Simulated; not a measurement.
# NbAl3C4Ni12, a composed functional: a self-consistent calculation at fixed positions

Program: an electronic-structure code (development build), plane waves with its own PAW datasets. The cell is a crystal's, with a point defect. It was generated, and needn't be a real material.

## Input

Lengths are in Å, energies in eV and positions fractional. Keys for the starting density, mixing and convergence are left out.

```yaml
crystal:
  lattice:
    - [7.585492, 3.813631, -0.106165]
    - [0.049285, 7.528691, -0.045167]
    - [-0.041791, -0.022583, 3.679086]
  atoms:
    - { symbol: Nb, position: [0.978889, 0.003185, 0.980713] }
    - { symbol: Al, position: [0.011559, 0.530711, 0.911573] }
    - { symbol: Al, position: [0.509554, 0.235172, 0.984948] }
    - { symbol: Al, position: [0.480161, 0.779327, 0.015366] }
    - { symbol: C, position: [0.250188, 0.107906, 0.490095] }
    - { symbol: C, position: [0.229976, 0.654495, 0.509032] }
    - { symbol: C, position: [0.75579, 0.372396, 0.463028] }
    - { symbol: C, position: [0.743318, 0.873762, 0.463242] }
    - { symbol: Ni, position: [0.028163, 0.257899, 0.524891] }
    - { symbol: Ni, position: [0.968262, 0.771416, 0.524091] }
    - { symbol: Ni, position: [0.486792, 0.014471, 0.518368] }
    - { symbol: Ni, position: [0.480283, 0.499803, 0.496478] }
    - { symbol: Ni, position: [0.250604, 0.373714, 0.508627] }
    - { symbol: Ni, position: [0.266938, 0.894739, 0.51424] }
    - { symbol: Ni, position: [0.766653, 0.115938, 0.488931] }
    - { symbol: Ni, position: [0.754465, 0.659128, 0.48678] }
    - { symbol: Ni, position: [0.252408, 0.093054, 0.959495] }
    - { symbol: Ni, position: [0.251557, 0.614285, 0.940364] }
    - { symbol: Ni, position: [0.749463, 0.374204, 0.01761] }
    - { symbol: Ni, position: [0.754247, 0.873755, 0.971857] }
kpoints:
  mp_grid: { grid: [3, 3, 5], shift: [0.5, 0.0, 0.5] }
magnetization:
  spin_polarized: false
scf:
  occupations: { method: fermi_dirac }
  lower_state_search: "off"
hamiltonian:
  pseudopotentials: { kind: paw }
  xc: { exchange: b88, correlation: lda }
basis:
  ecutwfc: 420
```

## Result

- Free energy: -77830.9831 eV per cell, -3891.5492 eV per atom (its zero depends on the PAW datasets)
- Energy extrapolated to zero smearing: -77830.7883 eV per cell
- Valence electrons: 254
- k-points at the start of the run: 23
- Spin: not polarised

Electrons near each atom are the smooth valence density's integral over a sphere (radii in Å: Nb 1.40, Al 1.40, C 1.06, Ni 1.38). The spheres may overlap, only waves up to 11 Å⁻¹ are summed, and the values aren't ionic charges.

| Atom | Electrons |
|---|---|
| Nb 1 | 11.53 |
| Al 2 | 2.46 |
| Al 3 | 2.25 |
| Al 4 | 2.31 |
| C 5 | 5.09 |
| C 6 | 4.33 |
| C 7 | 4.19 |
| C 8 | 4.89 |
| Ni 9 | 18.51 |
| Ni 10 | 19.00 |
| Ni 11 | 18.59 |
| Ni 12 | 18.09 |
| Ni 13 | 18.19 |
| Ni 14 | 19.23 |
| Ni 15 | 18.58 |
| Ni 16 | 18.74 |
| Ni 17 | 18.88 |
| Ni 18 | 18.76 |
| Ni 19 | 18.51 |
| Ni 20 | 18.81 |

Long-wave Fourier components of the smooth valence density, as its integral over the cell times exp(-iG·r), in electrons:

| h k l | d, Å | Re | Im |
|---|---|---|---|
| 1 0 0 | 7.559 | 9.53 | -1.95 |
| 1 1 0 | 6.774 | 1.03 | 3.06 |
| 0 1 0 | 6.704 | 18.1 | 2.27 |
| 2 1 0 | 4.213 | -8.34 | 2.75 |
| 1 -1 0 | 4.163 | 16.0 | 2.20 |
| 2 0 0 | 3.780 | -62.0 | 17.0 |
| 1 2 0 | 3.764 | -60.2 | -14.3 |
| 0 0 1 | 3.678 | -60.7 | 16.3 |
| 2 2 0 | 3.387 | 2.25 | 7.78 |
| 0 2 0 | 3.352 | 12.9 | 4.74 |
| 1 0 -1 | 3.337 | -6.83 | 0.75 |
| 1 0 1 | 3.279 | 19.7 | 8.81 |
| 1 1 -1 | 3.261 | 20.1 | 0.61 |
| 0 1 -1 | 3.226 | 6.76 | -3.83 |

This state isn't known to be the ground state.
